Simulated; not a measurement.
# Lu2Co4, r2SCAN: a self-consistent calculation at fixed positions

Program: an electronic-structure code (development build), plane waves with its own PAW datasets. The cell is strained, with displaced atoms. It was generated, and needn't be a real material.

## Input

Lengths are in Å, energies in eV and positions fractional. Keys for the starting density, mixing and convergence are left out.

```yaml
crystal:
  lattice:
    - [0.023995, 3.446294, 3.448921]
    - [3.55426, -0.04045, 3.513366]
    - [3.516719, 3.473198, -0.002909]
  atoms:
    - { symbol: Lu, position: [0.029257, 0.996168, 0.973194] }
    - { symbol: Lu, position: [0.243949, 0.252623, 0.259629] }
    - { symbol: Co, position: [0.553557, 0.664138, 0.621467] }
    - { symbol: Co, position: [0.123065, 0.62959, 0.613955] }
    - { symbol: Co, position: [0.620947, 0.65417, 0.10429] }
    - { symbol: Co, position: [0.602366, 0.168154, 0.609583] }
kpoints:
  mp_grid: { grid: [5, 5, 5], shift: [0.0, 0.5, 0.5] }
magnetization:
  spin_polarized: false
scf:
  occupations: { method: fermi_dirac }
  lower_state_search: "off"
hamiltonian:
  pseudopotentials: { kind: paw }
  xc: r2scan
basis:
  ecutwfc: 500
```

## Result

- Free energy: -50013.4458 eV per cell, -8335.5743 eV per atom (its zero depends on the PAW datasets)
- Energy extrapolated to zero smearing: -50013.3203 eV per cell
- Valence electrons: 118
- k-points at the start of the run: 63
- Spin: not polarised

Electrons near each atom are the smooth valence density's integral over a sphere (radii in Å: Lu 1.40, Co 1.39). The spheres may overlap, only waves up to 11 Å⁻¹ are summed, and the values aren't ionic charges.

| Atom | Electrons |
|---|---|
| Lu 1 | 23.16 |
| Lu 2 | 23.11 |
| Co 3 | 17.10 |
| Co 4 | 17.08 |
| Co 5 | 16.98 |
| Co 6 | 17.01 |

Long-wave Fourier components of the smooth valence density, as the integral over the cell of the density times exp(-iG·r), in electrons:

| h k l | d, Å | Re | Im |
|---|---|---|---|
| 0 1 0 | 4.091 | 1.39 | 2.61 |
| 0 0 1 | 4.033 | -2.43 | 3.13 |
| 1 1 1 | 4.028 | -2.11 | 1.91 |
| 1 0 0 | 3.991 | -4.79 | -10.3 |
| 0 1 1 | 3.523 | 0.32 | 5.18 |
| 1 1 0 | 3.482 | 2.34 | -3.05 |
| 1 0 1 | 3.479 | 6.18 | 1.79 |
| 1 2 1 | 2.498 | 30.6 | 1.19 |
| 0 1 -1 | 2.485 | 31.0 | 1.95 |
| 1 -1 0 | 2.480 | 28.0 | 2.27 |
| 1 1 2 | 2.471 | 30.1 | -0.66 |
| 1 0 -1 | 2.455 | 28.1 | 3.28 |
| 2 1 1 | 2.438 | 32.0 | -9.12 |
| 0 2 1 | 2.136 | 31.9 | 24.6 |

This state isn't known to be the ground state. Spin polarisation was switched off, and a magnetic state may lie much lower.
